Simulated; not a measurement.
# PdRh3Be4Nb4, r2SCAN: a self-consistent calculation at fixed positions

Program: an electronic-structure code (development build), plane waves with its own PAW datasets. The cell is a crystal's, with a point defect. It was generated, and needn't be a real material.

## Input

Lengths are in Å, energies in eV and positions fractional. Keys for the starting density, mixing and convergence are left out.

```yaml
crystal:
  lattice:
    - [6.038492, 0.044507, -0.35668]
    - [0.026128, 3.616814, -0.060339]
    - [-0.407419, -0.117406, 6.950629]
  atoms:
    - { symbol: Pd, position: [0.149603, 0.239841, 0.566506] }
    - { symbol: Rh, position: [0.36161, 0.739433, 0.060419] }
    - { symbol: Rh, position: [0.632919, 0.283021, 0.943779] }
    - { symbol: Rh, position: [0.848923, 0.754984, 0.436151] }
    - { symbol: Be, position: [0.769604, 0.262502, 0.632532] }
    - { symbol: Be, position: [0.731842, 0.753579, 0.123643] }
    - { symbol: Be, position: [0.2694, 0.245521, 0.880261] }
    - { symbol: Be, position: [0.225624, 0.740684, 0.361305] }
    - { symbol: Nb, position: [0.032084, 0.250149, 0.165338] }
    - { symbol: Nb, position: [0.472314, 0.736723, 0.663857] }
    - { symbol: Nb, position: [0.52148, 0.246065, 0.328499] }
    - { symbol: Nb, position: [0.982116, 0.739467, 0.825372] }
kpoints:
  mp_grid: { grid: [3, 5, 3], shift: [0.5, 0.5, 0.5] }
magnetization:
  spin_polarized: false
scf:
  occupations: { method: gaussian, width: 0.0216 }
  lower_state_search: "off"
hamiltonian:
  pseudopotentials: { kind: paw }
  xc: r2scan
basis:
  ecutwfc: 500
```

## Result

- Free energy: -44862.8212 eV per cell, -3738.5684 eV per atom (its zero depends on the PAW datasets)
- Energy extrapolated to zero smearing: -44862.8195 eV per cell
- Valence electrons: 129
- k-points at the start of the run: 23
- Spin: not polarised

Electrons near each atom are the smooth valence density's integral over a sphere (radii in Å: Pd 1.40, Rh 1.40, Be 1.31, Nb 1.40). The spheres may overlap, only waves up to 11 Å⁻¹ are summed, and the values aren't ionic charges.

| Atom | Electrons |
|---|---|
| Pd 1 | 17.82 |
| Rh 2 | 16.85 |
| Rh 3 | 16.77 |
| Rh 4 | 16.68 |
| Be 5 | 2.61 |
| Be 6 | 2.86 |
| Be 7 | 2.92 |
| Be 8 | 2.65 |
| Nb 9 | 11.44 |
| Nb 10 | 11.42 |
| Nb 11 | 11.45 |
| Nb 12 | 11.44 |

Long-wave Fourier components of the smooth valence density, as its integral over the cell times exp(-iG·r), in electrons:

| h k l | d, Å | Re | Im |
|---|---|---|---|
| 0 0 1 | 6.912 | -0.49 | 0.23 |
| 1 0 0 | 6.007 | -1.55 | -2.42 |
| 1 0 -1 | 4.822 | -15.9 | -1.09 |
| 1 0 1 | 4.292 | -12.5 | 1.16 |
| 0 1 0 | 3.615 | -3.26 | -0.73 |
| 0 0 2 | 3.456 | 18.2 | -2.29 |
| 0 1 -1 | 3.247 | 1.94 | 1.65 |
| 0 1 1 | 3.162 | -9.35 | -1.27 |
| 1 0 -2 | 3.159 | 24.0 | 0.73 |
| 1 1 0 | 3.114 | 0.33 | -1.71 |
| 1 -1 0 | 3.082 | 4.83 | -1.11 |
| 2 0 0 | 3.003 | 13.2 | -1.72 |
| 1 1 -1 | 2.938 | 26.7 | -0.76 |
| 2 0 -1 | 2.881 | -4.91 | -0.78 |

This state isn't known to be the ground state.
